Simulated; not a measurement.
# Re2O11Sr4Zn2, PBE: a self-consistent calculation at fixed positions

Program: an electronic-structure code (development build), plane waves with its own PAW datasets. The cell is a crystal's, with a point defect. It was generated, and needn't be a real material.

## Input

Lengths are in Å, energies in eV and positions fractional. Keys for the starting density, mixing and convergence are left out.

```yaml
crystal:
  lattice:
    - [-2.544466, 8.035843, 4.119241]
    - [5.517584, 0.145584, -0.005645]
    - [2.835635, 2.686494, -3.932812]
  atoms:
    - { symbol: Re, position: [0.241001, 0.51167, 0.234784] }
    - { symbol: Re, position: [0.750007, 0.522918, 0.713484] }
    - { symbol: O, position: [0.136053, 0.237694, 0.612304] }
    - { symbol: O, position: [0.615891, 0.287022, 0.108247] }
    - { symbol: O, position: [0.369738, 0.686293, 0.930769] }
    - { symbol: O, position: [0.089763, 0.298227, 0.132114] }
    - { symbol: O, position: [0.583268, 0.27121, 0.617801] }
    - { symbol: O, position: [0.131133, 0.768473, 0.140999] }
    - { symbol: O, position: [0.619107, 0.748841, 0.694296] }
    - { symbol: O, position: [0.370921, 0.703137, 0.399282] }
    - { symbol: O, position: [0.876236, 0.722506, 0.869562] }
    - { symbol: O, position: [0.347137, 0.251191, 0.33841] }
    - { symbol: O, position: [0.86335, 0.22774, 0.845892] }
    - { symbol: Sr, position: [0.371258, 0.270123, 0.85376] }
    - { symbol: Sr, position: [0.849985, 0.213585, 0.445716] }
    - { symbol: Sr, position: [0.107971, 0.768234, 0.607314] }
    - { symbol: Sr, position: [0.619661, 0.751246, 0.150512] }
    - { symbol: Zn, position: [0.99363, 0.976106, 0.010291] }
    - { symbol: Zn, position: [0.518759, 0.978411, 0.506729] }
kpoints:
  mp_grid: { grid: [2, 4, 4], shift: [0.0, 0.5, 0.0] }
magnetization:
  spin_polarized: false
scf:
  occupations: { method: fermi_dirac }
  lower_state_search: "off"
hamiltonian:
  pseudopotentials: { kind: paw }
  xc: pbe
basis:
  ecutwfc: 420
```

## Result

- Free energy: -48799.1555 eV per cell, -2568.3766 eV per atom (its zero depends on the PAW datasets)
- Energy extrapolated to zero smearing: -48799.0008 eV per cell
- Valence electrons: 160
- k-points at the start of the run: 16
- Spin: not polarised

Electrons near each atom are the smooth valence density's integral over a sphere (radii in Å: Re 1.40, O 0.95, Sr 1.40, Zn 1.40). The spheres may overlap, only waves up to 11 Å⁻¹ are summed, and the values aren't ionic charges.

| Atom | Electrons |
|---|---|
| Re 1 | 15.61 |
| Re 2 | 14.14 |
| O 3 | 5.77 |
| O 4 | 5.67 |
| O 5 | 5.84 |
| O 6 | 5.75 |
| O 7 | 5.71 |
| O 8 | 5.88 |
| O 9 | 5.92 |
| O 10 | 5.77 |
| O 11 | 5.75 |
| O 12 | 5.82 |
| O 13 | 5.75 |
| Sr 14 | 8.16 |
| Sr 15 | 8.22 |
| Sr 16 | 8.11 |
| Sr 17 | 8.13 |
| Zn 18 | 12.04 |
| Zn 19 | 12.60 |

Long-wave Fourier components of the smooth valence density, as its integral over the cell times exp(-iG·r), in electrons:

| h k l | d, Å | Re | Im |
|---|---|---|---|
| 1 0 0 | 9.025 | -4.03 | -2.55 |
| 0 1 1 | 4.761 | -3.60 | 6.90 |
| 0 0 1 | 4.686 | 0.38 | 4.94 |
| 1 -1 0 | 4.569 | 3.00 | 6.23 |
| 1 -1 -1 | 4.537 | -3.57 | -7.34 |
| 0 1 0 | 4.522 | -7.06 | -0.35 |
| 2 0 0 | 4.513 | -1.19 | -7.27 |
| 1 0 1 | 4.371 | -8.69 | -0.12 |
| 1 0 -1 | 3.975 | 40.5 | -2.45 |
| 1 1 1 | 3.947 | 29.1 | 2.13 |
| 2 -1 0 | 3.741 | 26.5 | -3.60 |
| 1 1 0 | 3.665 | 5.97 | 2.12 |
| 2 -1 -1 | 3.589 | -0.15 | 5.21 |
| 2 0 1 | 3.457 | -3.84 | 6.24 |

This state isn't known to be the ground state.
